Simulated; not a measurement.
# Ge2Ca4, r2SCAN: a self-consistent calculation at fixed positions

Program: an electronic-structure code (development build), plane waves with its own PAW datasets. The cell is strained, with displaced atoms. It was generated, and needn't be a real material.

## Input

Lengths are in Å, energies in eV and positions fractional. Keys for the starting density, mixing and convergence are left out.

```yaml
crystal:
  lattice:
    - [2.678652, 4.69782, -0.005235]
    - [-2.847158, 4.795107, 0.028916]
    - [-0.044471, 0.017804, 6.805214]
  atoms:
    - { symbol: Ge, position: [0.345897, 0.360641, 0.276481] }
    - { symbol: Ge, position: [0.673326, 0.652701, 0.772127] }
    - { symbol: Ca, position: [0.011648, 0.964685, 0.047194] }
    - { symbol: Ca, position: [0.010697, 0.009171, 0.529989] }
    - { symbol: Ca, position: [0.368815, 0.299639, 0.784272] }
    - { symbol: Ca, position: [0.668597, 0.668139, 0.287578] }
kpoints:
  mp_grid: { grid: [4, 4, 3], shift: [0.5, 0.5, 0.0] }
magnetization:
  spin_polarized: false
scf:
  occupations: { method: fermi_dirac }
  lower_state_search: "off"
hamiltonian:
  pseudopotentials: { kind: paw }
  xc: r2scan
basis:
  ecutwfc: 500
```

## Result

- Free energy: -15895.6770 eV per cell, -2649.2795 eV per atom (its zero depends on the PAW datasets)
- Energy extrapolated to zero smearing: -15895.6617 eV per cell
- Valence electrons: 68
- k-points at the start of the run: 24
- Spin: not polarised

Electrons near each atom are the smooth valence density's integral over a sphere (radii in Å: Ge 1.40, Ca 1.40). The spheres may overlap, only waves up to 11 Å⁻¹ are summed, and the values aren't ionic charges.

| Atom | Electrons |
|---|---|
| Ge 1 | 12.79 |
| Ge 2 | 12.76 |
| Ca 3 | 8.37 |
| Ca 4 | 8.38 |
| Ca 5 | 8.37 |
| Ca 6 | 8.39 |

Long-wave Fourier components of the smooth valence density, as the integral over the cell of the density times exp(-iG·r), in electrons:

| h k l | d, Å | Re | Im |
|---|---|---|---|
| 0 0 1 | 6.805 | -0.75 | -0.79 |
| 0 1 0 | 4.848 | -5.87 | 1.23 |
| 1 1 0 | 4.744 | -1.54 | 1.20 |
| 1 0 0 | 4.702 | -6.26 | 0.74 |
| 0 1 1 | 3.974 | -4.79 | 3.04 |
| 0 1 -1 | 3.924 | 5.39 | 0.47 |
| 1 1 1 | 3.901 | 9.26 | -1.43 |
| 1 0 -1 | 3.883 | 8.36 | 1.28 |
| 1 1 -1 | 3.883 | -9.84 | 3.84 |
| 1 0 1 | 3.853 | -8.43 | -0.39 |
| 0 0 2 | 3.402 | -20.1 | 5.93 |
| 0 1 2 | 2.803 | 24.3 | -9.41 |
| 1 2 0 | 2.787 | 37.9 | -0.72 |
| 1 1 2 | 2.771 | 19.8 | -9.65 |

This state isn't known to be the ground state.
